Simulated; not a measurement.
# H4Cl4O6Mo2, r2SCAN: a self-consistent calculation at fixed positions

Program: an electronic-structure code (development build), plane waves with its own PAW datasets. The cell is strained, with displaced atoms. It was generated, and needn't be a real material.

## Input

Lengths are in Å, energies in eV and positions fractional. Keys for the starting density, mixing and convergence are left out.

```yaml
crystal:
  lattice:
    - [9.150503, -0.020141, 0.025384]
    - [-0.008488, 3.866014, -0.030952]
    - [0.019012, -0.055005, 6.937257]
  atoms:
    - { symbol: H, position: [0.106841, 0.207668, 0.034496] }
    - { symbol: H, position: [0.3855, 0.790544, 0.562355] }
    - { symbol: H, position: [0.883447, 0.20966, 0.045182] }
    - { symbol: H, position: [0.624189, 0.801789, 0.535292] }
    - { symbol: Cl, position: [0.250876, 0.233086, 0.204684] }
    - { symbol: Cl, position: [0.247923, 0.765882, 0.69034] }
    - { symbol: Cl, position: [0.750205, 0.26422, 0.191571] }
    - { symbol: Cl, position: [0.744906, 0.803488, 0.697002] }
    - { symbol: O, position: [0.994253, 0.7504, 0.211027] }
    - { symbol: O, position: [0.491596, 0.251943, 0.714477] }
    - { symbol: O, position: [0.992331, 0.275742, 0.490522] }
    - { symbol: O, position: [0.499253, 0.743166, 0.985173] }
    - { symbol: O, position: [0.990915, 0.256199, 0.910648] }
    - { symbol: O, position: [0.498042, 0.749718, 0.423717] }
    - { symbol: Mo, position: [0.997344, 0.305987, 0.23495] }
    - { symbol: Mo, position: [0.487141, 0.682858, 0.743809] }
kpoints:
  mp_grid: { grid: [2, 5, 3], shift: [0.0, 0.5, 0.5] }
magnetization:
  spin_polarized: false
scf:
  occupations: { method: fermi_dirac }
  lower_state_search: "off"
hamiltonian:
  pseudopotentials: { kind: paw }
  xc: r2scan
basis:
  ecutwfc: 500
```

## Result

- Free energy: -17739.9902 eV per cell, -1108.7494 eV per atom (its zero depends on the PAW datasets)
- Energy extrapolated to zero smearing: -17739.9889 eV per cell
- Valence electrons: 96
- k-points at the start of the run: 16
- Spin: not polarised

Electrons near each atom are the smooth valence density's integral over a sphere (radii in Å: H 0.66, Cl 1.28, O 0.95, Mo 1.40). The spheres may overlap, only waves up to 11 Å⁻¹ are summed, and the values aren't ionic charges.

| Atom | Electrons |
|---|---|
| H 1 | 0.65 |
| H 2 | 0.76 |
| H 3 | 0.72 |
| H 4 | 0.64 |
| Cl 5 | 6.22 |
| Cl 6 | 6.34 |
| Cl 7 | 6.30 |
| Cl 8 | 6.26 |
| O 9 | 5.80 |
| O 10 | 5.86 |
| O 11 | 5.58 |
| O 12 | 5.70 |
| O 13 | 5.51 |
| O 14 | 5.53 |
| Mo 15 | 13.87 |
| Mo 16 | 14.31 |

Long-wave Fourier components of the smooth valence density, as its integral over the cell times exp(-iG·r), in electrons:

| h k l | d, Å | Re | Im |
|---|---|---|---|
| 1 0 0 | 9.150 | -0.08 | -0.29 |
| 0 0 1 | 6.936 | 0.20 | 0.62 |
| 1 0 1 | 5.542 | 6.23 | -28.1 |
| 1 0 -1 | 5.513 | 3.82 | 29.7 |
| 2 0 0 | 4.575 | 32.0 | 3.90 |
| 0 1 0 | 3.866 | -5.58 | -0.38 |
| 2 0 1 | 3.829 | -0.47 | 0.56 |
| 2 0 -1 | 3.810 | 1.91 | -0.46 |
| 1 -1 0 | 3.566 | -1.39 | 28.1 |
| 1 1 0 | 3.555 | 0.95 | -27.3 |
| 0 0 2 | 3.468 | -21.7 | -8.44 |
| 0 1 -1 | 3.400 | 17.4 | -6.06 |
| 0 1 1 | 3.354 | -17.8 | -4.24 |
| 1 0 2 | 3.249 | -0.32 | 0.23 |

This state isn't known to be the ground state.
